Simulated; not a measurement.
# HSn3, BLYP: a self-consistent calculation at fixed positions

Program: an electronic-structure code (development build), plane waves with its own PAW datasets. The cell is a known structure type with other elements put in, at an estimated volume. It was generated, and needn't be a real material.

## Input

Lengths are in Å, energies in eV and positions fractional. Keys for the starting density, mixing and convergence are left out.

```yaml
crystal:
  lattice:
    - [4.310084, 0.0, 0.0]
    - [0.0, 4.310084, 0.0]
    - [0.0, 0.0, 4.310084]
  atoms:
    - { symbol: H, position: [0.0, 0.0, 0.0] }
    - { symbol: Sn, position: [0.0, 0.5, 0.5] }
    - { symbol: Sn, position: [0.5, 0.0, 0.5] }
    - { symbol: Sn, position: [0.5, 0.5, 0.0] }
kpoints:
  mp_grid: { grid: [4, 4, 4], shift: [0.5, 0.5, 0.5] }
magnetization:
  spin_polarized: false
scf:
  occupations: { method: fermi_dirac }
  lower_state_search: "off"
hamiltonian:
  pseudopotentials: { kind: paw }
  xc: blyp
basis:
  ecutwfc: 420
```

## Result

- Free energy: -18134.2650 eV per cell, -4533.5662 eV per atom (its zero depends on the PAW datasets)
- Energy extrapolated to zero smearing: -18134.2025 eV per cell
- Valence electrons: 43
- k-points at the start of the run: 4
- Spin: not polarised

Electrons near each atom are the smooth valence density's integral over a sphere (radii in Å: H 0.66, Sn 1.40). The spheres may overlap, only waves up to 11 Å⁻¹ are summed, and the values aren't ionic charges.

| Atom | Electrons |
|---|---|
| H 1 | 0.56 |
| Sn 2 | 12.30 |
| Sn 3 | 12.30 |
| Sn 4 | 12.30 |

Long-wave Fourier components of the smooth valence density, as its integral over the cell times exp(-iG·r), in electrons:

| h k l | d, Å | Re | Im |
|---|---|---|---|
| 0 0 1 | 4.310 | -9.48 | 0.00 |
| 0 1 0 | 4.310 | -9.48 | 0.00 |
| 1 0 0 | 4.310 | -9.48 | 0.00 |
| 0 1 1 | 3.048 | -7.47 | 0.00 |
| 0 1 -1 | 3.048 | -7.47 | 0.00 |
| 1 0 1 | 3.048 | -7.47 | 0.00 |
| 1 0 -1 | 3.048 | -7.47 | 0.00 |
| 1 1 0 | 3.048 | -7.47 | 0.00 |
| 1 -1 0 | 3.048 | -7.47 | 0.00 |
| 1 1 1 | 2.488 | 21.0 | 0.00 |
| 1 1 -1 | 2.488 | 21.0 | 0.00 |
| 1 -1 1 | 2.488 | 21.0 | 0.00 |
| 1 -1 -1 | 2.488 | 21.0 | 0.00 |
| 0 0 2 | 2.155 | 17.7 | 0.00 |

This state isn't known to be the ground state.
